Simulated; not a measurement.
# ILiN, r2SCAN: a self-consistent calculation at fixed positions

Program: an electronic-structure code (development build), plane waves with its own PAW datasets. The system is an isolated atom, molecule or cluster in a periodic box.

## Input

Lengths are in Å, energies in eV and positions fractional. Keys for the starting density, mixing and convergence are left out.

```yaml
crystal:
  lattice:
    - [13.651244, 0.0, 0.0]
    - [0.0, 13.651244, 0.0]
    - [0.0, 0.0, 13.651244]
  atoms:
    - { symbol: I, position: [0.5, 0.5, 0.5] }
    - { symbol: Li, position: [0.670427775, 0.545401959, 0.329572225] }
    - { symbol: "N", position: [0.670427775, 0.670427775, 0.329572225] }
kpoints:
  mp_grid: { grid: [1, 1, 1], shift: [0.0, 0.0, 0.0] }
magnetization:
  spin_polarized: false
scf:
  occupations: { method: gaussian, width: 0.0309 }
  lower_state_search: "off"
hamiltonian:
  pseudopotentials: { kind: paw }
  xc: r2scan
basis:
  ecutwfc: 500
```

## Result

- Free energy: -8110.7635 eV per cell, -2703.5878 eV per atom (its zero depends on the PAW datasets)
- Energy extrapolated to zero smearing: -8110.7538 eV per cell
- Valence electrons: 25
- k-points at the start of the run: 1
- Spin: not polarised

Electrons near each atom are the smooth valence density's integral over a sphere (radii in Å: I 1.40, Li 1.40, N 1.02). The spheres may overlap, only waves up to 11 Å⁻¹ are summed, and the values aren't ionic charges.

| Atom | Electrons |
|---|---|
| I 1 | 14.95 |
| Li 2 | 3.18 |
| N 3 | 4.24 |

Long-wave Fourier components of the smooth valence density, as its integral over the cell times exp(-iG·r), in electrons:

| h k l | d, Å | Re | Im |
|---|---|---|---|
| 0 0 1 | 13.651 | -20.4 | -6.65 |
| 0 1 0 | 13.651 | -21.4 | 5.28 |
| 1 0 0 | 13.651 | -20.4 | 6.65 |
| 0 1 1 | 9.653 | 22.9 | 1.59 |
| 0 1 -1 | 9.653 | 13.9 | -6.56 |
| 1 0 1 | 9.653 | 23.6 | 0.00 |
| 1 0 -1 | 9.653 | 12.3 | -6.35 |
| 1 1 0 | 9.653 | 13.9 | -6.56 |
| 1 -1 0 | 9.653 | 22.9 | -1.59 |
| 1 1 1 | 7.881 | -20.2 | 5.01 |
| 1 1 -1 | 7.881 | -9.11 | 1.21 |
| 1 -1 1 | 7.881 | -20.2 | -5.01 |
| 1 -1 -1 | 7.881 | -17.5 | 6.61 |
| 0 0 2 | 6.826 | 11.5 | 6.06 |

This state isn't known to be the ground state.
